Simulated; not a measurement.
# Ba2I2F2, PBE: a self-consistent calculation at fixed positions

Program: an electronic-structure code (development build), plane waves with its own PAW datasets. The cell is strained, with displaced atoms. It was generated, and needn't be a real material.

## Input

Lengths are in Å, energies in eV and positions fractional. Keys for the starting density, mixing and convergence are left out.

```yaml
crystal:
  lattice:
    - [4.692375, 0.004239, 0.093722]
    - [0.004239, 4.541464, 0.019526]
    - [0.160339, 0.033405, 8.021565]
  atoms:
    - { symbol: Ba, position: [0.241075, 0.278048, 0.169892] }
    - { symbol: Ba, position: [0.800673, 0.748949, 0.842595] }
    - { symbol: I, position: [0.252652, 0.25377, 0.662634] }
    - { symbol: I, position: [0.733085, 0.753584, 0.360952] }
    - { symbol: F, position: [0.8196, 0.241649, 0.016679] }
    - { symbol: F, position: [0.23831, 0.766079, 0.013438] }
kpoints:
  mp_grid: { grid: [4, 4, 3], shift: [0.0, 0.5, 0.0] }
magnetization:
  spin_polarized: false
scf:
  occupations: { method: methfessel_paxton, width: 0.0151 }
  lower_state_search: "off"
hamiltonian:
  pseudopotentials: { kind: paw }
  xc: pbe
basis:
  ecutwfc: 420
```

## Result

- Free energy: -28553.0511 eV per cell, -4758.8419 eV per atom (its zero depends on the PAW datasets)
- Energy extrapolated to zero smearing: -28553.0511 eV per cell
- Valence electrons: 68
- k-points at the start of the run: 24
- Spin: not polarised

Electrons near each atom are the smooth valence density's integral over a sphere (radii in Å: Ba 1.40, I 1.40, F 0.96). The spheres may overlap, only waves up to 11 Å⁻¹ are summed, and the values aren't ionic charges.

| Atom | Electrons |
|---|---|
| Ba 1 | 7.38 |
| Ba 2 | 7.36 |
| I 3 | 15.16 |
| I 4 | 15.16 |
| F 5 | 6.72 |
| F 6 | 6.71 |

Long-wave Fourier components of the smooth valence density, as the integral over the cell of the density times exp(-iG·r), in electrons:

| h k l | d, Å | Re | Im |
|---|---|---|---|
| 0 0 1 | 8.017 | 3.83 | -0.30 |
| 1 0 0 | 4.690 | 3.82 | -0.97 |
| 0 1 0 | 4.541 | -0.11 | 0.06 |
| 1 0 1 | 4.120 | 16.8 | -0.18 |
| 0 0 2 | 4.008 | -0.63 | -0.77 |
| 1 0 -1 | 3.979 | -6.55 | -3.49 |
| 0 1 1 | 3.966 | 11.8 | -0.92 |
| 0 1 -1 | 3.937 | -10.8 | -1.34 |
| 1 1 0 | 3.265 | -18.3 | -1.11 |
| 1 -1 0 | 3.260 | 18.4 | 2.84 |
| 1 0 2 | 3.109 | -23.3 | 2.36 |
| 1 1 1 | 3.060 | 17.3 | -2.77 |
| 1 -1 1 | 3.043 | -16.0 | 2.26 |
| 0 1 2 | 3.018 | -24.2 | 4.12 |

This state isn't known to be the ground state.
